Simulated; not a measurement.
# F6MgSn, PBE with spin-orbit coupling: a self-consistent calculation at fixed positions

Program: an electronic-structure code (development build), plane waves with its own PAW datasets. The cell is a known structure type with other elements put in, then strained and with its atoms displaced. It was generated, and needn't be a real material.

## Input

Lengths are in Å, energies in eV and positions fractional. Keys for the starting density, mixing and convergence are left out.

```yaml
crystal:
  lattice:
    - [5.384629, -0.088949, -0.009886]
    - [-2.769347, 4.748862, -0.003044]
    - [0.042544, -3.144475, 4.791888]
  atoms:
    - { symbol: F, position: [0.408932, 0.233491, 0.253724] }
    - { symbol: F, position: [0.990003, 0.405814, 0.20745] }
    - { symbol: F, position: [0.829537, 0.86232, 0.266942] }
    - { symbol: F, position: [0.538023, 0.737403, 0.711165] }
    - { symbol: F, position: [0.000938, 0.571233, 0.709071] }
    - { symbol: F, position: [0.189041, 0.165131, 0.770602] }
    - { symbol: Mg, position: [0.461687, 0.976074, 0.497638] }
    - { symbol: Sn, position: [0.978487, 0.011646, 0.038454] }
kpoints:
  mp_grid: { grid: [4, 5, 4], shift: [0.0, 0.5, 0.0] }
magnetization:
  noncollinear: true
  spin_orbit: true
scf:
  occupations: { method: fermi_dirac }
hamiltonian:
  pseudopotentials: { kind: paw_fr }
  xc: pbe
basis:
  ecutwfc: 420
```

## Result

- Free energy: -12802.5623 eV per cell, -1600.3203 eV per atom (its zero depends on the PAW datasets)
- Energy extrapolated to zero smearing: -12802.5623 eV per cell
- Valence electrons: 66
- k-points at the start of the run: 42
- Spin: spinor wavefunctions, with every site's spin moment under 0.01 μB

Electrons near each atom are the smooth valence density's integral over a sphere (radii in Å: F 0.96, Mg 1.40, Sn 1.40). The spheres may overlap, only waves up to 11 Å⁻¹ are summed, and the values aren't ionic charges.

| Atom | Electrons |
|---|---|
| F 1 | 6.68 |
| F 2 | 6.75 |
| F 3 | 6.76 |
| F 4 | 6.63 |
| F 5 | 6.61 |
| F 6 | 6.66 |
| Mg 7 | 8.37 |
| Sn 8 | 12.76 |

Long-wave Fourier components of the smooth valence density, as its integral over the cell times exp(-iG·r), in electrons:

| h k l | d, Å | Re | Im |
|---|---|---|---|
| 0 0 1 | 4.787 | 0.67 | -2.61 |
| 1 -1 0 | 4.503 | 8.29 | 2.56 |
| 0 1 -1 | 4.474 | 10.8 | -1.14 |
| 1 0 0 | 4.380 | 8.98 | -2.46 |
| 1 -1 1 | 3.952 | 13.2 | -0.70 |
| 0 1 0 | 3.928 | 13.6 | -0.95 |
| 1 0 -1 | 3.886 | 11.1 | 4.88 |
| 1 -1 -1 | 2.864 | 16.5 | 4.87 |
| 0 1 -2 | 2.858 | 13.0 | -0.72 |
| 1 0 1 | 2.825 | 21.3 | -1.49 |
| 1 -2 1 | 2.749 | 0.82 | -1.07 |
| 2 -1 0 | 2.691 | -0.55 | 2.95 |
| 1 1 -1 | 2.671 | 0.80 | 2.79 |
| 1 -1 2 | 2.454 | -2.79 | 2.87 |

This state isn't known to be the ground state.
